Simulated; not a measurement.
# Fe2AlB2, PBE: a self-consistent calculation at fixed positions

Program: an electronic-structure code (development build), plane waves with its own PAW datasets. The cell matches entry 4343330 of the Crystallography Open Database, at 1.039 times its volume per atom.

## Input

Lengths are in Å, energies in eV and positions fractional. Keys for the starting density, mixing and convergence are left out.

```yaml
crystal:
  lattice:
    - [2.958869, 0.0, 0.0]
    - [1.479434, -5.569513, 0.0]
    - [0.0, 0.0, -2.892637]
  atoms:
    - { symbol: Fe, position: [0.14596, 0.70808, 0.0] }
    - { symbol: Fe, position: [0.85404, 0.29192, 0.0] }
    - { symbol: Al, position: [0.5, 0.0, 0.5] }
    - { symbol: B, position: [0.7068, 0.5864, 0.5] }
    - { symbol: B, position: [0.2932, 0.4136, 0.5] }
kpoints:
  mp_grid: { grid: [6, 3, 6], shift: [0.0, 0.5, 0.0] }
magnetization:
  spin_polarized: false
scf:
  occupations: { method: fermi_dirac }
  lower_state_search: "off"
hamiltonian:
  pseudopotentials: { kind: paw }
  xc: pbe
basis:
  ecutwfc: 420
```

## Result

- Free energy: -9811.9822 eV per cell, -1962.3964 eV per atom (its zero depends on the PAW datasets)
- Energy extrapolated to zero smearing: -9811.8952 eV per cell
- Valence electrons: 41
- k-points at the start of the run: 40
- Spin: not polarised

Electrons near each atom are the smooth valence density's integral over a sphere (radii in Å: Fe 1.40, Al 1.40, B 1.15). The spheres may overlap, only waves up to 11 Å⁻¹ are summed, and the values aren't ionic charges.

| Atom | Electrons |
|---|---|
| Fe 1 | 16.32 |
| Fe 2 | 16.32 |
| Al 3 | 2.48 |
| B 4 | 3.34 |
| B 5 | 3.34 |

Long-wave Fourier components of the smooth valence density, as its integral over the cell times exp(-iG·r), in electrons:

| h k l | d, Å | Re | Im |
|---|---|---|---|
| 0 1 0 | 5.569 | -9.67 | 0.00 |
| 0 0 1 | 2.893 | 19.5 | 0.00 |
| 1 0 0 | 2.860 | 12.5 | 0.00 |
| 1 1 0 | 2.860 | 12.5 | 0.00 |
| 0 2 0 | 2.785 | -17.4 | 0.00 |
| 0 1 1 | 2.567 | -3.79 | 0.00 |
| 0 1 -1 | 2.567 | -3.79 | 0.00 |
| 1 2 0 | 2.314 | -16.5 | 0.00 |
| 1 -1 0 | 2.314 | -16.5 | 0.00 |
| 1 0 1 | 2.034 | 10.5 | 0.00 |
| 1 0 -1 | 2.034 | 10.5 | 0.00 |
| 1 1 1 | 2.034 | 10.5 | 0.00 |
| 1 1 -1 | 2.034 | 10.5 | 0.00 |
| 0 2 1 | 2.006 | -14.8 | 0.00 |

This state isn't known to be the ground state.
